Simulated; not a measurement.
# V2O8Tm2, r2SCAN: a self-consistent calculation at fixed positions

Program: an electronic-structure code (development build), plane waves with its own PAW datasets. The cell matches entry 1527819 of the Crystallography Open Database, at 1.000 times its volume per atom.

## Input

Lengths are in Å, energies in eV and positions fractional. Keys for the starting density, mixing and convergence are left out.

```yaml
crystal:
  lattice:
    - [-3.5, 3.5, 3.1]
    - [3.5, -3.5, 3.1]
    - [3.5, 3.5, -3.1]
  atoms:
    - { symbol: V, position: [0.5, 0.5, 0.0] }
    - { symbol: V, position: [0.25, 0.75, 0.5] }
    - { symbol: O, position: [0.54, 0.35, 0.19] }
    - { symbol: O, position: [0.1, 0.41, 0.31] }
    - { symbol: O, position: [0.16, 0.35, 0.81] }
    - { symbol: O, position: [0.1, 0.79, 0.69] }
    - { symbol: O, position: [0.21, 0.9, 0.31] }
    - { symbol: O, position: [0.65, 0.46, 0.81] }
    - { symbol: O, position: [0.59, 0.9, 0.69] }
    - { symbol: O, position: [0.65, 0.84, 0.19] }
    - { symbol: Tm, position: [0.0, 0.0, 0.0] }
    - { symbol: Tm, position: [0.75, 0.25, 0.5] }
kpoints:
  mp_grid: { grid: [4, 4, 4], shift: [0.5, 0.5, 0.5] }
magnetization:
  spin_polarized: false
scf:
  occupations: { method: fermi_dirac }
  lower_state_search: standard
hamiltonian:
  pseudopotentials: { kind: paw }
  xc: r2scan
basis:
  ecutwfc: 500
```

## Result

- Free energy: -36240.3802 eV per cell, -3020.0317 eV per atom (its zero depends on the PAW datasets)
- Energy extrapolated to zero smearing: -36240.0116 eV per cell
- Valence electrons: 120
- k-points at the start of the run: 32 (the crystal's symmetry wasn't imposed)
- Spin: not polarised

Electrons near each atom are the smooth valence density's integral over a sphere (radii in Å: V 1.40, O 0.95, Tm 1.40). The spheres may overlap, only waves up to 11 Å⁻¹ are summed, and the values aren't ionic charges.

| Atom | Electrons |
|---|---|
| V 1 | 16.27 |
| V 2 | 16.27 |
| O 3 | 5.86 |
| O 4 | 5.86 |
| O 5 | 5.86 |
| O 6 | 5.86 |
| O 7 | 5.86 |
| O 8 | 5.86 |
| O 9 | 5.86 |
| O 10 | 5.86 |
| Tm 11 | 20.77 |
| Tm 12 | 20.77 |

Long-wave Fourier components of the smooth valence density, as its integral over the cell times exp(-iG·r), in electrons:

| h k l | d, Å | Re | Im |
|---|---|---|---|
| 0 1 0 | 4.641 | 5.41 | -5.41 |
| 0 1 -1 | 4.641 | 5.41 | 5.41 |
| 1 0 0 | 4.641 | 5.41 | 5.41 |
| 1 0 -1 | 4.641 | 5.41 | -5.41 |
| 1 -1 1 | 3.500 | 57.0 | 0.00 |
| 1 -1 -1 | 3.500 | 57.0 | 0.00 |
| 0 1 1 | 2.795 | 1.40 | 1.40 |
| 0 1 -2 | 2.795 | 1.41 | -1.41 |
| 1 0 1 | 2.795 | 1.41 | -1.41 |
| 1 0 -2 | 2.795 | 1.41 | 1.41 |
| 1 -2 0 | 2.795 | 1.41 | -1.41 |
| 1 -2 1 | 2.795 | 1.41 | 1.41 |
| 2 -1 0 | 2.795 | 1.41 | -1.41 |
| 2 -1 -1 | 2.795 | 1.40 | 1.40 |

This state isn't known to be the ground state.
